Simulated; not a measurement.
# ReN2F6, PBE: a self-consistent calculation at fixed positions

Program: an electronic-structure code (development build), plane waves with its own PAW datasets. The cell is strained, with displaced atoms. It was generated, and needn't be a real material.

## Input

Lengths are in Å, energies in eV and positions fractional. Keys for the starting density, mixing and convergence are left out.

```yaml
crystal:
  lattice:
    - [3.033659, 5.097083, 0.002298]
    - [-3.000706, 5.078058, -0.031322]
    - [0.026158, -0.013038, 4.719351]
  atoms:
    - { symbol: Re, position: [0.983064, 0.038528, 0.938104] }
    - { symbol: "N", position: [0.643918, 0.674389, 0.674733] }
    - { symbol: "N", position: [0.343838, 0.328285, 0.232205] }
    - { symbol: F, position: [0.333514, 0.845056, 0.195459] }
    - { symbol: F, position: [0.840682, 0.340474, 0.224118] }
    - { symbol: F, position: [0.836037, 0.859914, 0.184273] }
    - { symbol: F, position: [0.15242, 0.161769, 0.783553] }
    - { symbol: F, position: [0.093349, 0.719822, 0.743696] }
    - { symbol: F, position: [0.611292, 0.20836, 0.796316] }
kpoints:
  mp_grid: { grid: [4, 4, 4], shift: [0.5, 0.5, 0.0] }
magnetization:
  spin_polarized: false
scf:
  occupations: { method: fermi_dirac }
  lower_state_search: "off"
hamiltonian:
  pseudopotentials: { kind: paw }
  xc: pbe
basis:
  ecutwfc: 420
```

## Result

- Free energy: -16466.4724 eV per cell, -1829.6080 eV per atom (its zero depends on the PAW datasets)
- Energy extrapolated to zero smearing: -16466.1145 eV per cell
- Valence electrons: 67
- k-points at the start of the run: 32
- Spin: not polarised

Electrons near each atom are the smooth valence density's integral over a sphere (radii in Å: Re 1.40, N 1.02, F 0.96). The spheres may overlap, only waves up to 11 Å⁻¹ are summed, and the values aren't ionic charges.

| Atom | Electrons |
|---|---|
| Re 1 | 14.29 |
| N 2 | 3.97 |
| N 3 | 3.96 |
| F 4 | 6.54 |
| F 5 | 6.59 |
| F 6 | 6.60 |
| F 7 | 6.83 |
| F 8 | 6.64 |
| F 9 | 6.56 |

Long-wave Fourier components of the smooth valence density, as its integral over the cell times exp(-iG·r), in electrons:

| h k l | d, Å | Re | Im |
|---|---|---|---|
| 1 0 0 | 5.205 | 14.1 | 1.82 |
| 0 1 0 | 5.175 | 15.3 | -3.08 |
| 1 1 0 | 5.087 | 13.6 | -1.31 |
| 0 0 1 | 4.719 | 17.3 | 4.04 |
| 0 1 -1 | 3.509 | 8.61 | -7.40 |
| 1 0 1 | 3.508 | 12.2 | 4.71 |
| 1 0 -1 | 3.484 | 5.90 | -3.44 |
| 1 1 -1 | 3.470 | 13.3 | -2.71 |
| 0 1 1 | 3.466 | 15.0 | -0.54 |
| 1 1 1 | 3.450 | 5.25 | 3.46 |
| 1 -1 0 | 3.017 | 5.19 | -3.24 |
| 2 1 0 | 2.965 | 2.88 | 0.52 |
| 1 2 0 | 2.949 | 3.01 | -1.59 |
| 2 0 0 | 2.602 | -0.76 | 0.42 |

This state isn't known to be the ground state.
